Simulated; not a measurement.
# F6PdNa2, PBE: a self-consistent calculation at fixed positions

Program: an electronic-structure code (development build), plane waves with its own PAW datasets. The cell is a known structure type with other elements put in, at an estimated volume. It was generated, and needn't be a real material.

## Input

Lengths are in Å, energies in eV and positions fractional. Keys for the starting density, mixing and convergence are left out.

```yaml
crystal:
  lattice:
    - [5.225421, 0.0, 0.0]
    - [-2.61271, 4.52535, 0.0]
    - [0.0, 0.0, 4.265706]
  atoms:
    - { symbol: F, position: [0.15, 0.85, 0.24] }
    - { symbol: F, position: [0.15, 0.3, 0.24] }
    - { symbol: F, position: [0.7, 0.85, 0.24] }
    - { symbol: F, position: [0.85, 0.15, 0.76] }
    - { symbol: F, position: [0.3, 0.15, 0.76] }
    - { symbol: F, position: [0.85, 0.7, 0.76] }
    - { symbol: Pd, position: [0.0, 0.0, 0.0] }
    - { symbol: Na, position: [0.6667, 0.3333, 0.7] }
    - { symbol: Na, position: [0.3333, 0.6667, 0.3] }
kpoints:
  mp_grid: { grid: [4, 4, 4], shift: [0.0, 0.0, 0.0] }
magnetization:
  spin_polarized: false
scf:
  occupations: { method: fermi_dirac }
  lower_state_search: "off"
hamiltonian:
  pseudopotentials: { kind: paw }
  xc: pbe
basis:
  ecutwfc: 420
```

## Result

- Free energy: -14784.7054 eV per cell, -1642.7450 eV per atom (its zero depends on the PAW datasets)
- Energy extrapolated to zero smearing: -14784.7054 eV per cell
- Valence electrons: 78
- k-points at the start of the run: 24
- Spin: not polarised

Electrons near each atom are the smooth valence density's integral over a sphere (radii in Å: F 0.96, Pd 1.40, Na 1.40). The spheres may overlap, only waves up to 11 Å⁻¹ are summed, and the values aren't ionic charges.

| Atom | Electrons |
|---|---|
| F 1 | 6.99 |
| F 2 | 6.98 |
| F 3 | 6.98 |
| F 4 | 6.99 |
| F 5 | 6.98 |
| F 6 | 6.98 |
| Pd 7 | 21.62 |
| Na 8 | 11.22 |
| Na 9 | 11.22 |

Long-wave Fourier components of the smooth valence density, as its integral over the cell times exp(-iG·r), in electrons:

| h k l | d, Å | Re | Im |
|---|---|---|---|
| 0 1 0 | 4.525 | 17.7 | 0.00 |
| 1 0 0 | 4.525 | 17.7 | 0.00 |
| 1 -1 0 | 4.525 | 17.7 | 0.00 |
| 0 0 1 | 4.266 | 11.6 | 0.00 |
| 0 1 1 | 3.104 | 33.0 | 0.00 |
| 0 1 -1 | 3.104 | -4.46 | 0.00 |
| 1 0 1 | 3.104 | -4.46 | 0.00 |
| 1 0 -1 | 3.104 | 33.0 | 0.00 |
| 1 -1 1 | 3.104 | 33.0 | 0.00 |
| 1 -1 -1 | 3.104 | -4.45 | 0.00 |
| 1 1 0 | 2.613 | 13.3 | 0.00 |
| 1 -2 0 | 2.613 | 13.3 | 0.00 |
| 2 -1 0 | 2.613 | 13.3 | 0.00 |
| 0 2 0 | 2.263 | -10.1 | 0.00 |

This state isn't known to be the ground state.
